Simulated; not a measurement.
# Ru3B2Ce, PBE: a self-consistent calculation at fixed positions

Program: an electronic-structure code (development build), plane waves with its own PAW datasets. The cell matches entry 1510974 of the Crystallography Open Database, at 0.978 times its volume per atom.

## Input

Lengths are in Å, energies in eV and positions fractional. Keys for the starting density, mixing and convergence are left out.

```yaml
crystal:
  lattice:
    - [5.48595685, 0.0, 0.0]
    - [-2.74297842, 4.7509756, 0.0]
    - [0.0, 0.0, 2.96878902]
  atoms:
    - { symbol: Ru, position: [0.5, 0.0, 0.5], spin: 2.0 }
    - { symbol: Ru, position: [0.5, 0.5, 0.5], spin: -2.0 }
    - { symbol: Ru, position: [0.0, 0.5, 0.5], spin: 2.0 }
    - { symbol: B, position: [0.3333, 0.6667, 0.0] }
    - { symbol: B, position: [0.6666, 0.3333, 0.0] }
    - { symbol: Ce, position: [0.0, 0.0, 0.0], spin: -1.0 }
kpoints:
  mp_grid: { grid: [4, 4, 6], shift: [0.0, 0.0, 0.5] }
magnetization:
  spin_polarized: true
scf:
  occupations: { method: fermi_dirac }
hamiltonian:
  pseudopotentials: { kind: paw }
  xc: pbe
basis:
  ecutwfc: 420
```

## Result

- Free energy: -24526.4482 eV per cell, -4087.7414 eV per atom (its zero depends on the PAW datasets)
- Energy extrapolated to zero smearing: -24526.3631 eV per cell
- Valence electrons: 66
- k-points at the start of the run: 30
- Spin: collinear, with every site's spin moment under 0.01 μB

Electrons near each atom are the smooth valence density's integral over a sphere (radii in Å: Ru 1.40, B 1.15, Ce 1.40). The spheres may overlap, only waves up to 11 Å⁻¹ are summed, and the values aren't ionic charges.

| Atom | Electrons |
|---|---|
| Ru 1 | 15.60 |
| Ru 2 | 15.60 |
| Ru 3 | 15.60 |
| B 4 | 3.26 |
| B 5 | 3.26 |
| Ce 6 | 9.54 |

Long-wave Fourier components of the smooth valence density, as its integral over the cell times exp(-iG·r), in electrons:

| h k l | d, Å | Re | Im |
|---|---|---|---|
| 1 0 0 | 4.751 | -7.18 | 0.00 |
| 1 -1 0 | 4.751 | -7.18 | 0.00 |
| 0 1 0 | 4.751 | -7.18 | 0.00 |
| 0 0 1 | 2.969 | -21.4 | 0.00 |
| 2 -1 0 | 2.743 | -2.80 | 0.00 |
| 1 1 0 | 2.743 | -2.80 | 0.00 |
| 1 -2 0 | 2.743 | -2.80 | 0.00 |
| 1 0 1 | 2.518 | 10.2 | 0.00 |
| 1 0 -1 | 2.518 | 10.2 | 0.00 |
| 1 -1 1 | 2.518 | 10.2 | 0.00 |
| 1 -1 -1 | 2.518 | 10.2 | 0.00 |
| 0 1 1 | 2.518 | 10.2 | 0.00 |
| 0 1 -1 | 2.518 | 10.2 | 0.00 |
| 2 0 0 | 2.376 | 24.1 | 0.00 |

This state isn't known to be the ground state. An open f shell has many self-consistent states, and a run often ends in a higher one.
